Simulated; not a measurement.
# Bi2O4Br2Sr2, RPBE with spin-orbit coupling: a self-consistent calculation at fixed positions

Program: an electronic-structure code (development build), plane waves with its own PAW datasets. The cell is strained, with displaced atoms. It was generated, and needn't be a real material. It carries a charge of -2 e.

## Input

Lengths are in Å, energies in eV and positions fractional. Keys for the starting density, mixing and convergence are left out.

```yaml
crystal:
  lattice:
    - [5.798628, -0.005818, 0.040003]
    - [2.905782, -6.410036, 0.03359]
    - [-0.03916, 0.011965, -5.691636]
  atoms:
    - { symbol: Bi, position: [0.090906, 0.820959, 0.750117] }
    - { symbol: Bi, position: [0.909248, 0.167521, 0.224259] }
    - { symbol: O, position: [0.227624, 0.005794, 0.028598] }
    - { symbol: O, position: [0.751381, 0.99607, 0.515052] }
    - { symbol: O, position: [0.742413, 0.007463, 0.984924] }
    - { symbol: O, position: [0.28334, 0.005353, 0.515079] }
    - { symbol: Br, position: [0.732739, 0.537622, 0.769695] }
    - { symbol: Br, position: [0.285151, 0.460886, 0.245636] }
    - { symbol: Sr, position: [0.37454, 0.208156, 0.772372] }
    - { symbol: Sr, position: [0.591253, 0.802547, 0.233591] }
kpoints:
  mp_grid: { grid: [4, 3, 3], shift: [0.0, 0.0, 0.5] }
magnetization:
  noncollinear: true
  spin_orbit: true
scf:
  occupations: { method: fermi_dirac }
hamiltonian:
  pseudopotentials: { kind: paw_fr }
  xc: rpbe
total_charge: -2
basis:
  ecutwfc: 420
```

## Result

- Free energy: -39854.7903 eV per cell, -3985.4790 eV per atom (its zero depends on the PAW datasets)
- Energy extrapolated to zero smearing: -39854.7094 eV per cell
- Valence electrons: 90
- k-points at the start of the run: 19
- Spin: spinor wavefunctions, with every site's spin moment under 0.01 μB

Electrons near each atom are the smooth valence density's integral over a sphere (radii in Å: Bi 1.40, O 0.95, Br 1.40, Sr 1.40). The spheres may overlap, only waves up to 11 Å⁻¹ are summed, and the values aren't ionic charges.

| Atom | Electrons |
|---|---|
| Bi 1 | 12.92 |
| Bi 2 | 13.01 |
| O 3 | 5.77 |
| O 4 | 5.63 |
| O 5 | 5.71 |
| O 6 | 5.66 |
| Br 7 | 6.20 |
| Br 8 | 6.20 |
| Sr 9 | 8.29 |
| Sr 10 | 8.24 |

Long-wave Fourier components of the smooth valence density, as the integral over the cell of the density times exp(-iG·r), in electrons:

| h k l | d, Å | Re | Im |
|---|---|---|---|
| 0 1 0 | 6.407 | 28.2 | -0.32 |
| 0 0 1 | 5.691 | 4.50 | 0.73 |
| 1 1 0 | 5.287 | 6.51 | 0.09 |
| 1 0 0 | 5.279 | 6.02 | -1.01 |
| 0 1 -1 | 4.264 | 8.95 | -1.56 |
| 0 1 1 | 4.246 | -8.14 | -2.43 |
| 1 1 -1 | 3.901 | 11.6 | 0.23 |
| 1 0 -1 | 3.891 | -6.98 | -0.14 |
| 1 0 1 | 3.849 | 10.1 | 2.16 |
| 1 1 1 | 3.846 | -7.60 | -2.44 |
| 1 2 0 | 3.442 | 3.56 | 0.15 |
| 1 -1 0 | 3.436 | 4.70 | 0.53 |
| 0 2 0 | 3.204 | 6.74 | -0.95 |
| 1 2 -1 | 2.961 | 33.2 | 0.52 |

This state isn't known to be the ground state.
